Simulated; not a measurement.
# Sn8Rh4, PBEsol with spin-orbit coupling: a self-consistent calculation at fixed positions

Program: an electronic-structure code (development build), plane waves with its own PAW datasets. The cell is a known structure type with other elements put in, at an estimated volume. It was generated, and needn't be a real material.

## Input

Lengths are in Å, energies in eV and positions fractional. Keys for the starting density, mixing and convergence are left out.

```yaml
crystal:
  lattice:
    - [-4.799978, 0.0, 2.696605]
    - [0.0, 0.0, 5.39321]
    - [0.0, 9.11087, 2.696605]
  atoms:
    - { symbol: Sn, position: [0.75, 0.5369, 0.4262] }
    - { symbol: Sn, position: [0.75, 0.7131, 0.0738] }
    - { symbol: Sn, position: [0.25, 0.4631, 0.5738] }
    - { symbol: Sn, position: [0.25, 0.2869, 0.9262] }
    - { symbol: Sn, position: [0.0702, 0.9649, 0.25] }
    - { symbol: Sn, position: [0.4298, 0.2851, 0.25] }
    - { symbol: Sn, position: [0.9298, 0.0351, 0.75] }
    - { symbol: Sn, position: [0.5702, 0.7149, 0.75] }
    - { symbol: Rh, position: [0.75, 0.2529, 0.9942] }
    - { symbol: Rh, position: [0.75, 0.9971, 0.5058] }
    - { symbol: Rh, position: [0.25, 0.7471, 0.0058] }
    - { symbol: Rh, position: [0.25, 0.0029, 0.4942] }
kpoints:
  mp_grid: { grid: [4, 4, 2], shift: [0.5, 0.0, 0.5] }
magnetization:
  noncollinear: true
  spin_orbit: true
scf:
  occupations: { method: fermi_dirac }
hamiltonian:
  pseudopotentials: { kind: paw_fr }
  xc: pbesol
basis:
  ecutwfc: 420
```

## Result

- Free energy: -72981.3541 eV per cell, -6081.7795 eV per atom (its zero depends on the PAW datasets)
- Energy extrapolated to zero smearing: -72981.2639 eV per cell
- Valence electrons: 180
- k-points at the start of the run: 10
- Spin: spinor wavefunctions, with every site's spin moment under 0.01 μB

Electrons near each atom are the smooth valence density's integral over a sphere (radii in Å: Sn 1.40, Rh 1.40). The spheres may overlap, only waves up to 11 Å⁻¹ are summed, and the values aren't ionic charges.

| Atom | Electrons |
|---|---|
| Sn 1 | 12.29 |
| Sn 2 | 12.29 |
| Sn 3 | 12.29 |
| Sn 4 | 12.29 |
| Sn 5 | 12.31 |
| Sn 6 | 12.31 |
| Sn 7 | 12.31 |
| Sn 8 | 12.31 |
| Rh 9 | 16.42 |
| Rh 10 | 16.42 |
| Rh 11 | 16.42 |
| Rh 12 | 16.42 |

Long-wave Fourier components of the smooth valence density, as the integral over the cell of the density times exp(-iG·r), in electrons:

| h k l | d, Å | Re | Im |
|---|---|---|---|
| 0 0 2 | 4.555 | 37.8 | 0.00 |
| 0 1 0 | 4.553 | 17.5 | 0.00 |
| 0 1 1 | 4.553 | -17.5 | 0.00 |
| 1 1 0 | 4.553 | 17.5 | 0.00 |
| 1 1 1 | 4.553 | 17.5 | 0.00 |
| 1 0 1 | 4.247 | -1.06 | 0.00 |
| 1 0 -1 | 4.247 | 1.06 | 0.00 |
| 0 1 2 | 3.718 | 9.49 | 0.00 |
| 0 1 -1 | 3.718 | -9.50 | 0.00 |
| 1 1 2 | 3.718 | 9.49 | 0.00 |
| 1 1 -1 | 3.718 | 9.50 | 0.00 |
| 0 1 3 | 2.881 | 13.8 | 0.00 |
| 0 1 -2 | 2.881 | -13.8 | 0.00 |
| 1 1 3 | 2.881 | -13.8 | 0.00 |

This state isn't known to be the ground state.
